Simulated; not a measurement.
# ZnI2, r2SCAN with spin-orbit coupling: a self-consistent calculation at fixed positions

Program: an electronic-structure code (development build), plane waves with its own PAW datasets. The cell is strained, with displaced atoms. It was generated, and needn't be a real material.

## Input

Lengths are in Å, energies in eV and positions fractional. Keys for the starting density, mixing and convergence are left out.

```yaml
crystal:
  lattice:
    - [4.306741, 0.105461, 0.113767]
    - [-2.062038, 3.676561, -0.123118]
    - [0.175068, -0.117691, 6.531573]
  atoms:
    - { symbol: Zn, position: [0.023146, 0.042183, 0.979451] }
    - { symbol: I, position: [0.361653, 0.547702, 0.265708] }
    - { symbol: I, position: [0.661807, 0.28736, 0.784154] }
kpoints:
  mp_grid: { grid: [5, 5, 3], shift: [0.5, 0.5, 0.5] }
magnetization:
  noncollinear: true
  spin_orbit: true
scf:
  occupations: { method: gaussian, width: 0.1854 }
hamiltonian:
  pseudopotentials: { kind: paw_fr }
  xc: r2scan
basis:
  ecutwfc: 500
```

## Result

- Free energy: -18356.8464 eV per cell, -6118.9488 eV per atom (its zero depends on the PAW datasets)
- Energy extrapolated to zero smearing: -18356.8464 eV per cell
- Valence electrons: 46
- k-points at the start of the run: 38
- Spin: spinor wavefunctions, with every site's spin moment under 0.01 μB

Electrons near each atom are the smooth valence density's integral over a sphere (radii in Å: Zn 1.40, I 1.40). The spheres may overlap, only waves up to 11 Å⁻¹ are summed, and the values aren't ionic charges.

| Atom | Electrons |
|---|---|
| Zn 1 | 10.97 |
| I 2 | 15.11 |
| I 3 | 15.13 |

Long-wave Fourier components of the smooth valence density, as the integral over the cell of the density times exp(-iG·r), in electrons:

| h k l | d, Å | Re | Im |
|---|---|---|---|
| 0 0 1 | 6.521 | 12.4 | 0.99 |
| 1 0 0 | 3.807 | -4.91 | -0.34 |
| 0 1 0 | 3.724 | -5.24 | -10.5 |
| 1 -1 0 | 3.644 | 5.40 | 3.57 |
| 1 0 1 | 3.330 | -9.32 | 4.10 |
| 0 1 -1 | 3.288 | -5.00 | -13.9 |
| 1 -1 1 | 3.272 | 23.9 | -12.1 |
| 0 0 2 | 3.261 | -12.0 | 8.84 |
| 1 0 -1 | 3.247 | 25.0 | -0.99 |
| 0 1 1 | 3.183 | 22.2 | 4.03 |
| 1 -1 -1 | 3.097 | -10.1 | 8.66 |
| 1 0 2 | 2.513 | 15.2 | -2.27 |
| 1 -1 2 | 2.512 | 10.3 | -1.18 |
| 0 1 -2 | 2.500 | 13.2 | 3.58 |

This state isn't known to be the ground state.
